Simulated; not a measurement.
# Al2N2, PBE: a self-consistent calculation at fixed positions

Program: an electronic-structure code (development build), plane waves with its own PAW datasets. The cell is strained, with displaced atoms. It was generated, and needn't be a real material.

## Input

Lengths are in Å, energies in eV and positions fractional. Keys for the starting density, mixing and convergence are left out.

```yaml
crystal:
  lattice:
    - [3.178674, 0.009455, -0.000649]
    - [-1.581149, 2.785238, 0.028796]
    - [-0.001038, 0.052606, 5.079359]
  atoms:
    - { symbol: Al, position: [0.25091, 0.630478, 0.002491] }
    - { symbol: Al, position: [0.743734, 0.361993, 0.491408] }
    - { symbol: "N", position: [0.372095, 0.738886, 0.400203] }
    - { symbol: "N", position: [0.713538, 0.379953, 0.86523] }
kpoints:
  mp_grid: { grid: [6, 6, 4], shift: [0.0, 0.0, 0.0] }
magnetization:
  spin_polarized: false
scf:
  occupations: { method: fermi_dirac }
  lower_state_search: "off"
hamiltonian:
  pseudopotentials: { kind: paw }
  xc: pbe
basis:
  ecutwfc: 420
```

## Result

- Free energy: -1846.9142 eV per cell, -461.7285 eV per atom (its zero depends on the PAW datasets)
- Energy extrapolated to zero smearing: -1846.9142 eV per cell
- Valence electrons: 16
- k-points at the start of the run: 76
- Spin: not polarised

Electrons near each atom are the smooth valence density's integral over a sphere (radii in Å: Al 1.40, N 1.02). The spheres may overlap, only waves up to 11 Å⁻¹ are summed, and the values aren't ionic charges.

| Atom | Electrons |
|---|---|
| Al 1 | 3.19 |
| Al 2 | 3.42 |
| N 3 | 5.10 |
| N 4 | 5.12 |

Long-wave Fourier components of the smooth valence density, as its integral over the cell times exp(-iG·r), in electrons:

| h k l | d, Å | Re | Im |
|---|---|---|---|
| 0 0 1 | 5.079 | -0.66 | 0.67 |
| 0 1 0 | 2.789 | -3.16 | 1.07 |
| 1 0 0 | 2.769 | -3.06 | 0.89 |
| 1 -1 0 | 2.755 | -4.41 | -0.44 |
| 0 0 2 | 2.539 | 0.93 | 5.98 |
| 0 1 1 | 2.466 | 1.96 | -5.01 |
| 1 0 1 | 2.441 | -2.12 | 4.11 |
| 1 -1 -1 | 2.432 | -2.52 | -3.27 |
| 0 1 -1 | 2.424 | -4.41 | -1.98 |
| 1 0 -1 | 2.421 | 4.54 | 2.64 |
| 1 -1 1 | 2.411 | 3.69 | -3.13 |
| 0 1 2 | 1.897 | -0.30 | -0.72 |
| 1 0 2 | 1.881 | -0.83 | -2.13 |
| 1 -1 -2 | 1.877 | -0.46 | 2.71 |

This state isn't known to be the ground state.
